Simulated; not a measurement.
# Sb4Cu2Pr2, r2SCAN: a self-consistent calculation at fixed positions

Program: an electronic-structure code (development build), plane waves with its own PAW datasets. The cell matches entry 1526710 of the Crystallography Open Database, at 1.017 times its volume per atom.

## Input

Lengths are in Å, energies in eV and positions fractional. Keys for the starting density, mixing and convergence are left out.

```yaml
crystal:
  lattice:
    - [4.33028587, 0.0, 0.0]
    - [0.0, 4.33028587, 0.0]
    - [0.0, 0.0, 10.22227461]
  atoms:
    - { symbol: Sb, position: [0.25, 0.25, 0.6565], spin: 0.0 }
    - { symbol: Sb, position: [0.75, 0.75, 0.3435], spin: 0.0 }
    - { symbol: Cu, position: [0.75, 0.25, 0.0], spin: 1.0 }
    - { symbol: Cu, position: [0.25, 0.75, 0.0], spin: -1.0 }
    - { symbol: Pr, position: [0.25, 0.25, 0.2503], spin: 2.0 }
    - { symbol: Pr, position: [0.75, 0.75, 0.7497], spin: -2.0 }
    - { symbol: Sb, position: [0.75, 0.25, 0.5], spin: 0.0 }
    - { symbol: Sb, position: [0.25, 0.75, 0.5], spin: 0.0 }
kpoints:
  mp_grid: { grid: [4, 4, 2], shift: [0.0, 0.0, 0.5] }
magnetization:
  spin_polarized: true
scf:
  occupations: { method: fermi_dirac, width: 0.0969 }
hamiltonian:
  pseudopotentials: { kind: paw }
  xc: r2scan
basis:
  ecutwfc: 500
```

## Result

- Free energy: -53150.3384 eV per cell, -6643.7923 eV per atom (its zero depends on the PAW datasets)
- Energy extrapolated to zero smearing: -53150.1793 eV per cell
- Valence electrons: 124
- k-points at the start of the run: 9
- Spin: collinear
- Total spin moment of the cell: about 0.0 μB

Electrons near each atom are the smooth valence density's integral over a sphere (radii in Å: Sb 1.40, Cu 1.40, Pr 1.40). The spheres may overlap, only waves up to 11 Å⁻¹ are summed, and the values aren't ionic charges. The spin moments are the program's own, from other spheres that don't overlap.

| Atom | Electrons | Spin moment, μB |
|---|---|---|
| Sb 1 | 13.50 | 0.03 |
| Sb 2 | 13.50 | -0.03 |
| Cu 3 | 18.10 | 0.00 |
| Cu 4 | 18.10 | 0.00 |
| Pr 5 | 10.53 | 2.36 |
| Pr 6 | 10.53 | -2.36 |
| Sb 7 | 13.56 | 0.00 |
| Sb 8 | 13.56 | 0.00 |

Long-wave Fourier components of the smooth valence density, as its integral over the cell times exp(-iG·r), in electrons:

| h k l | d, Å | Re | Im |
|---|---|---|---|
| 0 0 1 | 10.222 | -7.04 | 0.00 |
| 0 0 2 | 5.111 | 30.5 | 0.00 |
| 0 1 1 | 3.987 | 2.53 | 0.00 |
| 0 1 -1 | 3.987 | -2.53 | 0.00 |
| 1 0 1 | 3.987 | 2.51 | 0.00 |
| 1 0 -1 | 3.987 | -2.51 | 0.00 |
| 0 0 3 | 3.407 | 30.8 | 0.00 |
| 0 1 2 | 3.304 | -17.4 | 0.00 |
| 0 1 -2 | 3.304 | 17.4 | 0.00 |
| 1 0 2 | 3.304 | -17.4 | 0.00 |
| 1 0 -2 | 3.304 | 17.4 | 0.00 |
| 1 1 0 | 3.062 | 17.8 | 0.00 |
| 1 -1 0 | 3.062 | -17.8 | 0.00 |
| 1 1 1 | 2.933 | 21.1 | 0.00 |

This state isn't known to be the ground state. An open f shell has many self-consistent states, and a run often ends in a higher one.
